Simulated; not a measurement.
# Ge2O8Ag2Ho4, PBE: a self-consistent calculation at fixed positions

Program: an electronic-structure code (development build), plane waves with its own PAW datasets. The cell is a known structure type with other elements put in, at an estimated volume. It was generated, and needn't be a real material.

## Input

Lengths are in Å, energies in eV and positions fractional. Keys for the starting density, mixing and convergence are left out.

```yaml
crystal:
  lattice:
    - [7.059592, 0.0, 0.0]
    - [0.0, 5.815658, 0.0]
    - [0.0, 0.0, 5.454173]
  atoms:
    - { symbol: Ge, position: [0.5, 0.187, 0.001] }
    - { symbol: Ge, position: [0.0, 0.813, 0.501] }
    - { symbol: O, position: [0.5, 0.194, 0.38] }
    - { symbol: O, position: [0.0, 0.806, 0.88] }
    - { symbol: O, position: [0.286, 0.34, 0.893] }
    - { symbol: O, position: [0.214, 0.66, 0.393] }
    - { symbol: O, position: [0.714, 0.34, 0.893] }
    - { symbol: O, position: [0.786, 0.66, 0.393] }
    - { symbol: Ag, position: [0.0, 0.179, 0.0] }
    - { symbol: Ag, position: [0.5, 0.821, 0.5] }
    - { symbol: Ho, position: [0.259, 0.333, 0.51] }
    - { symbol: Ho, position: [0.241, 0.667, 0.01] }
    - { symbol: Ho, position: [0.741, 0.333, 0.51] }
    - { symbol: Ho, position: [0.759, 0.667, 0.01] }
    - { symbol: O, position: [0.0, 0.16, 0.441] }
    - { symbol: O, position: [0.5, 0.84, 0.941] }
kpoints:
  mp_grid: { grid: [3, 3, 4], shift: [0.0, 0.5, 0.0] }
magnetization:
  spin_polarized: false
scf:
  occupations: { method: fermi_dirac }
  lower_state_search: "off"
hamiltonian:
  pseudopotentials: { kind: paw }
  xc: pbe
basis:
  ecutwfc: 420
```

## Result

- Free energy: -73583.3376 eV per cell, -4598.9586 eV per atom (its zero depends on the PAW datasets)
- Energy extrapolated to zero smearing: -73582.1029 eV per cell
- Valence electrons: 198
- k-points at the start of the run: 12
- Spin: not polarised

Electrons near each atom are the smooth valence density's integral over a sphere (radii in Å: Ge 1.40, O 0.95, Ag 1.40, Ho 1.40). The spheres may overlap, only waves up to 11 Å⁻¹ are summed, and the values aren't ionic charges.

| Atom | Electrons |
|---|---|
| Ge 1 | 13.63 |
| Ge 2 | 13.63 |
| O 3 | 5.81 |
| O 4 | 5.81 |
| O 5 | 5.83 |
| O 6 | 5.83 |
| O 7 | 5.83 |
| O 8 | 5.83 |
| Ag 9 | 18.05 |
| Ag 10 | 18.05 |
| Ho 11 | 19.68 |
| Ho 12 | 19.68 |
| Ho 13 | 19.68 |
| Ho 14 | 19.68 |
| O 15 | 5.71 |
| O 16 | 5.71 |

Long-wave Fourier components of the smooth valence density, as its integral over the cell times exp(-iG·r), in electrons:

| h k l | d, Å | Re | Im |
|---|---|---|---|
| 0 1 0 | 5.816 | -14.5 | 0.00 |
| 1 1 0 | 4.489 | 0.00 | 1.14 |
| 1 -1 0 | 4.489 | 0.00 | -1.14 |
| 1 0 1 | 4.316 | 6.18 | 0.34 |
| 1 0 -1 | 4.316 | 6.18 | -0.34 |
| 0 1 1 | 3.978 | 4.40 | 10.0 |
| 0 1 -1 | 3.978 | -4.40 | 10.0 |
| 2 0 0 | 3.530 | -8.95 | 0.00 |
| 1 1 1 | 3.466 | 1.70 | 2.03 |
| 1 1 -1 | 3.466 | 1.70 | -2.03 |
| 1 -1 1 | 3.466 | 1.70 | 2.03 |
| 1 -1 -1 | 3.466 | 1.70 | -2.03 |
| 2 1 0 | 3.018 | 62.2 | 0.00 |
| 2 -1 0 | 3.018 | 62.2 | 0.00 |

This state isn't known to be the ground state.
